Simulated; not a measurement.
# SnSe4Cu2Zn, PBE: a self-consistent calculation at fixed positions

Program: an electronic-structure code (development build), plane waves with its own PAW datasets. The cell is strained, with displaced atoms. It was generated, and needn't be a real material.

## Input

Lengths are in Å, energies in eV and positions fractional. Keys for the starting density, mixing and convergence are left out.

```yaml
crystal:
  lattice:
    - [-0.15284, 5.750132, 0.007874]
    - [5.850661, -0.15284, 0.267546]
    - [2.582272, 2.790798, -5.626132]
  atoms:
    - { symbol: Sn, position: [0.522897, 0.519221, 0.960554] }
    - { symbol: Se, position: [0.617275, 0.642894, 0.238856] }
    - { symbol: Se, position: [0.376484, 0.907518, 0.736207] }
    - { symbol: Se, position: [0.124667, 0.094123, 0.26906] }
    - { symbol: Se, position: [0.899711, 0.380637, 0.745488] }
    - { symbol: Cu, position: [0.700804, 0.247244, 0.528955] }
    - { symbol: Cu, position: [0.212204, 0.767922, 0.49159] }
    - { symbol: Zn, position: [0.996631, 0.0605, 0.951608] }
kpoints:
  mp_grid: { grid: [4, 4, 3], shift: [0.5, 0.5, 0.0] }
magnetization:
  spin_polarized: false
scf:
  occupations: { method: fermi_dirac }
  lower_state_search: "off"
hamiltonian:
  pseudopotentials: { kind: paw }
  xc: pbe
basis:
  ecutwfc: 420
```

## Result

- Free energy: -44471.4687 eV per cell, -5558.9336 eV per atom (its zero depends on the PAW datasets)
- Energy extrapolated to zero smearing: -44471.4400 eV per cell
- Valence electrons: 128
- k-points at the start of the run: 24
- Spin: not polarised

Electrons near each atom are the smooth valence density's integral over a sphere (radii in Å: Sn 1.40, Se 1.40, Cu 1.40, Zn 1.40). The spheres may overlap, only waves up to 11 Å⁻¹ are summed, and the values aren't ionic charges.

| Atom | Electrons |
|---|---|
| Sn 1 | 12.28 |
| Se 2 | 15.04 |
| Se 3 | 15.12 |
| Se 4 | 15.05 |
| Se 5 | 15.32 |
| Cu 6 | 18.46 |
| Cu 7 | 18.61 |
| Zn 8 | 11.36 |

Long-wave Fourier components of the smooth valence density, as its integral over the cell times exp(-iG·r), in electrons:

| h k l | d, Å | Re | Im |
|---|---|---|---|
| 0 0 1 | 5.746 | -15.6 | 8.20 |
| 0 1 0 | 5.400 | 5.09 | -1.33 |
| 1 0 0 | 5.151 | -1.03 | -0.56 |
| 1 0 1 | 5.125 | -4.29 | 5.78 |
| 0 1 1 | 5.014 | 3.34 | -2.45 |
| 1 -1 0 | 4.203 | -12.1 | -8.14 |
| 1 1 1 | 3.986 | -12.8 | -10.6 |
| 1 -1 1 | 3.497 | 46.7 | -30.7 |
| 1 1 0 | 3.384 | 43.4 | -44.7 |
| 0 1 -1 | 3.345 | -13.4 | -0.25 |
| 1 -1 -1 | 3.297 | 45.3 | 55.7 |
| 1 0 -1 | 3.196 | 2.85 | 2.85 |
| 1 0 2 | 3.178 | 6.21 | 8.32 |
| 1 1 2 | 3.176 | 47.6 | 51.8 |

This state isn't known to be the ground state.
